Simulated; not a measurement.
# Ga2GeSe3Dy3, PBE: a self-consistent calculation at fixed positions

Program: an electronic-structure code (development build), plane waves with its own PAW datasets. The cell is a slab in vacuum. It was generated, and needn't be a real material.

## Input

Lengths are in Å, energies in eV and positions fractional. Keys for the starting density, mixing and convergence are left out.

```yaml
crystal:
  lattice:
    - [8.936453, 0.0, 0.0]
    - [-3.199543, 6.684458, 0.0]
    - [0.0, 0.0, 16.108424]
  atoms:
    - { symbol: Ga, position: [0.996616, 0.498375, 0.200411] }
    - { symbol: Ga, position: [0.572296, 0.285374, 0.070224] }
    - { symbol: Ge, position: [0.976636, 0.980772, 0.017323] }
    - { symbol: Se, position: [0.952097, 0.857874, 0.196493] }
    - { symbol: Se, position: [0.639495, 0.686443, 0.078275] }
    - { symbol: Se, position: [0.783151, 0.125913, 0.145522] }
    - { symbol: Dy, position: [0.328811, 0.90059, 0.149609] }
    - { symbol: Dy, position: [0.258817, 0.35819, 0.126995] }
    - { symbol: Dy, position: [0.980211, 0.553689, 0.002938] }
kpoints:
  mp_grid: { grid: [3, 3, 1], shift: [0.5, 0.0, 0.0] }
magnetization:
  spin_polarized: false
scf:
  occupations: { method: fermi_dirac }
  lower_state_search: "off"
hamiltonian:
  pseudopotentials: { kind: paw }
  xc: pbe
basis:
  ecutwfc: 420
```

## Result

- Free energy: -60073.1574 eV per cell, -6674.7953 eV per atom (its zero depends on the PAW datasets)
- Energy extrapolated to zero smearing: -60071.8576 eV per cell
- Valence electrons: 148
- k-points at the start of the run: 5
- Spin: not polarised

Electrons near each atom are the smooth valence density's integral over a sphere (radii in Å: Ga 1.40, Ge 1.40, Se 1.40, Dy 1.40). The spheres may overlap, only waves up to 11 Å⁻¹ are summed, and the values aren't ionic charges.

| Atom | Electrons |
|---|---|
| Ga 1 | 11.71 |
| Ga 2 | 11.72 |
| Ge 3 | 12.48 |
| Se 4 | 14.75 |
| Se 5 | 14.79 |
| Se 6 | 14.78 |
| Dy 7 | 17.79 |
| Dy 8 | 17.79 |
| Dy 9 | 17.79 |

Long-wave Fourier components of the smooth valence density, as its integral over the cell times exp(-iG·r), in electrons:

| h k l | d, Å | Re | Im |
|---|---|---|---|
| 0 0 1 | 16.108 | 103 | -84.2 |
| 1 0 0 | 8.061 | 30.6 | 6.29 |
| 0 0 2 | 8.054 | 15.8 | -92.6 |
| 1 0 1 | 7.208 | 15.0 | -5.13 |
| 1 0 -1 | 7.208 | 18.5 | 20.0 |
| 1 -1 0 | 6.781 | -0.89 | -8.32 |
| 0 1 0 | 6.684 | -1.38 | 6.89 |
| 1 -1 1 | 6.250 | 2.89 | -4.49 |
| 1 -1 -1 | 6.250 | 3.04 | -8.98 |
| 0 1 1 | 6.174 | -2.31 | -3.54 |
| 0 1 -1 | 6.174 | -7.56 | 8.95 |
| 1 0 2 | 5.697 | -2.92 | 13.7 |
| 1 0 -2 | 5.697 | 0.48 | 8.13 |
| 0 0 3 | 5.370 | -29.6 | -38.1 |

This state isn't known to be the ground state.
